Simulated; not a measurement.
# Pr4Au2P6O2EuMn2, PBE: a self-consistent calculation at fixed positions

Program: an electronic-structure code (development build), plane waves with its own PAW datasets. The cell is a stack of two films. It was generated, and needn't be a real material.

## Input

Lengths are in Å, energies in eV and positions fractional. Keys for the starting density, mixing and convergence are left out.

```yaml
crystal:
  lattice:
    - [7.454728, 0.065693, -0.133828]
    - [0.604632, 4.138664, 0.033889]
    - [-0.213079, 0.12733, 11.935339]
  atoms:
    - { symbol: Pr, position: [0.715594, 0.812768, 0.291704] }
    - { symbol: Pr, position: [0.33979, 0.520875, 0.37509] }
    - { symbol: Pr, position: [0.332805, 0.950343, 0.065422] }
    - { symbol: Pr, position: [0.675393, 0.363112, 0.579836] }
    - { symbol: Au, position: [0.92657, 0.168432, 0.142937] }
    - { symbol: Au, position: [0.107061, 0.13768, 0.525523] }
    - { symbol: P, position: [0.963104, 0.647289, 0.507589] }
    - { symbol: P, position: [0.093925, 0.618559, 0.157597] }
    - { symbol: P, position: [0.595418, 0.325573, 0.100359] }
    - { symbol: P, position: [0.452973, 0.911028, 0.553473] }
    - { symbol: O, position: [0.395097, 0.942005, 0.28481] }
    - { symbol: O, position: [0.631351, 0.364161, 0.373321] }
    - { symbol: Eu, position: [0.943427, 0.857202, 0.917206] }
    - { symbol: P, position: [0.173485, 0.861476, 0.718305] }
    - { symbol: P, position: [0.674271, 0.384701, 0.822892] }
    - { symbol: Mn, position: [0.546643, 0.891683, 0.733122] }
    - { symbol: Mn, position: [0.29175, 0.399978, 0.823] }
kpoints:
  mp_grid: { grid: [3, 4, 2], shift: [0.5, 0.5, 0.5] }
magnetization:
  spin_polarized: false
scf:
  occupations: { method: fermi_dirac }
  lower_state_search: "off"
hamiltonian:
  pseudopotentials: { kind: paw }
  xc: pbe
basis:
  ecutwfc: 420
```

## Result

- Free energy: -76271.4504 eV per cell, -4486.5559 eV per atom (its zero depends on the PAW datasets)
- Energy extrapolated to zero smearing: -76270.2067 eV per cell
- Valence electrons: 179
- k-points at the start of the run: 12
- Spin: not polarised

Electrons near each atom are the smooth valence density's integral over a sphere (radii in Å: Pr 1.40, Au 1.40, P 1.39, O 0.95, Eu 1.40, Mn 1.40). The spheres may overlap, only waves up to 11 Å⁻¹ are summed, and the values aren't ionic charges.

| Atom | Electrons |
|---|---|
| Pr 1 | 10.43 |
| Pr 2 | 10.57 |
| Pr 3 | 10.44 |
| Pr 4 | 10.57 |
| Au 5 | 18.05 |
| Au 6 | 18.08 |
| P 7 | 4.76 |
| P 8 | 4.69 |
| P 9 | 4.45 |
| P 10 | 4.81 |
| O 11 | 5.63 |
| O 12 | 5.68 |
| Eu 13 | 14.70 |
| P 14 | 4.35 |
| P 15 | 4.40 |
| Mn 16 | 14.52 |
| Mn 17 | 14.11 |

Long-wave Fourier components of the smooth valence density, as its integral over the cell times exp(-iG·r), in electrons:

| h k l | d, Å | Re | Im |
|---|---|---|---|
| 0 0 1 | 11.928 | -6.02 | -1.21 |
| 1 0 0 | 7.363 | -0.82 | -5.08 |
| 1 0 -1 | 6.376 | 5.22 | 9.07 |
| 1 0 1 | 6.160 | 21.3 | -6.62 |
| 0 0 2 | 5.964 | -3.14 | -2.72 |
| 1 0 -2 | 4.724 | 19.0 | 3.40 |
| 1 0 2 | 4.549 | 34.8 | -18.7 |
| 0 1 0 | 4.132 | 19.3 | -7.34 |
| 0 0 3 | 3.976 | -22.8 | -3.87 |
| 0 1 1 | 3.931 | 5.13 | 6.26 |
| 0 1 -1 | 3.879 | 13.5 | 9.92 |
| 1 1 0 | 3.866 | 9.13 | -8.32 |
| 2 0 0 | 3.681 | 6.41 | 1.40 |
| 1 1 1 | 3.678 | -7.71 | 5.37 |

This state isn't known to be the ground state.
